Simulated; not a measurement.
# TiNaS2, a composed functional: a self-consistent calculation at fixed positions

Program: an electronic-structure code (development build), plane waves with its own PAW datasets. The cell is strained, with displaced atoms. It was generated, and needn't be a real material.

## Input

Lengths are in Å, energies in eV and positions fractional. Keys for the starting density, mixing and convergence are left out.

```yaml
crystal:
  lattice:
    - [1.750379, 3.02435, -0.004608]
    - [-1.737285, 3.01679, 0.002131]
    - [-1.754976, 1.000246, 6.889006]
  atoms:
    - { symbol: Ti, position: [0.958464, 0.046139, 0.974783], spin: 1.0 }
    - { symbol: Na, position: [0.486295, 0.001446, 0.485726], spin: 0.0 }
    - { symbol: S, position: [0.251794, 0.475689, 0.796656], spin: 0.0 }
    - { symbol: S, position: [0.73302, 0.545703, 0.188474], spin: 0.0 }
kpoints:
  mp_grid: { grid: [6, 6, 3], shift: [0, 0, 0] }
magnetization:
  spin_polarized: true
scf:
  occupations: { method: fermi_dirac }
hamiltonian:
  pseudopotentials: { kind: paw }
  xc:
    exchange: hjs_pbesol
    correlation: pbesol
    exx: { coeff: 0.301, omega: 0.253 }
basis:
  ecutwfc: 420
```

## Result

- Free energy: -5751.3590 eV per cell, -1437.8398 eV per atom (its zero depends on the PAW datasets)
- Energy extrapolated to zero smearing: -5751.3589 eV per cell
- Valence electrons: 33
- k-points at the start of the run: 56
- Spin: collinear
- Total spin moment of the cell: about 1.0 μB

Electrons near each atom are the smooth valence density's integral over a sphere (radii in Å: Ti 1.40, Na 1.40, S 1.32). The spheres may overlap, only waves up to 11 Å⁻¹ are summed, and the values aren't ionic charges. The spin moments are the program's own, from other spheres that don't overlap.

| Atom | Electrons | Spin moment, μB |
|---|---|---|
| Ti 1 | 11.13 | 0.73 |
| Na 2 | 8.27 | 0.01 |
| S 3 | 5.61 | 0.00 |
| S 4 | 5.47 | -0.02 |

Long-wave Fourier components of the smooth valence density, as its integral over the cell times exp(-iG·r), in electrons:

| h k l | d, Å | Re | Im |
|---|---|---|---|
| 0 0 1 | 6.886 | 5.76 | 1.06 |
| 0 0 2 | 3.443 | 9.23 | 3.23 |
| 1 0 0 | 2.993 | 0.07 | 1.28 |
| 1 1 0 | 2.989 | -0.24 | -0.69 |
| 0 1 1 | 2.984 | -0.08 | -1.50 |
| 1 0 -1 | 2.907 | 8.74 | 0.70 |
| 1 1 1 | 2.898 | 8.52 | 1.89 |
| 0 1 0 | 2.892 | 8.42 | -1.78 |
| 1 1 -1 | 2.608 | 16.1 | -1.51 |
| 0 1 2 | 2.607 | 16.2 | 1.33 |
| 1 0 1 | 2.607 | 15.7 | 4.06 |
| 1 0 -2 | 2.446 | -2.02 | 0.34 |
| 1 1 2 | 2.438 | -1.79 | 0.04 |
| 0 1 -1 | 2.432 | -2.42 | -1.80 |

This state isn't known to be the ground state.
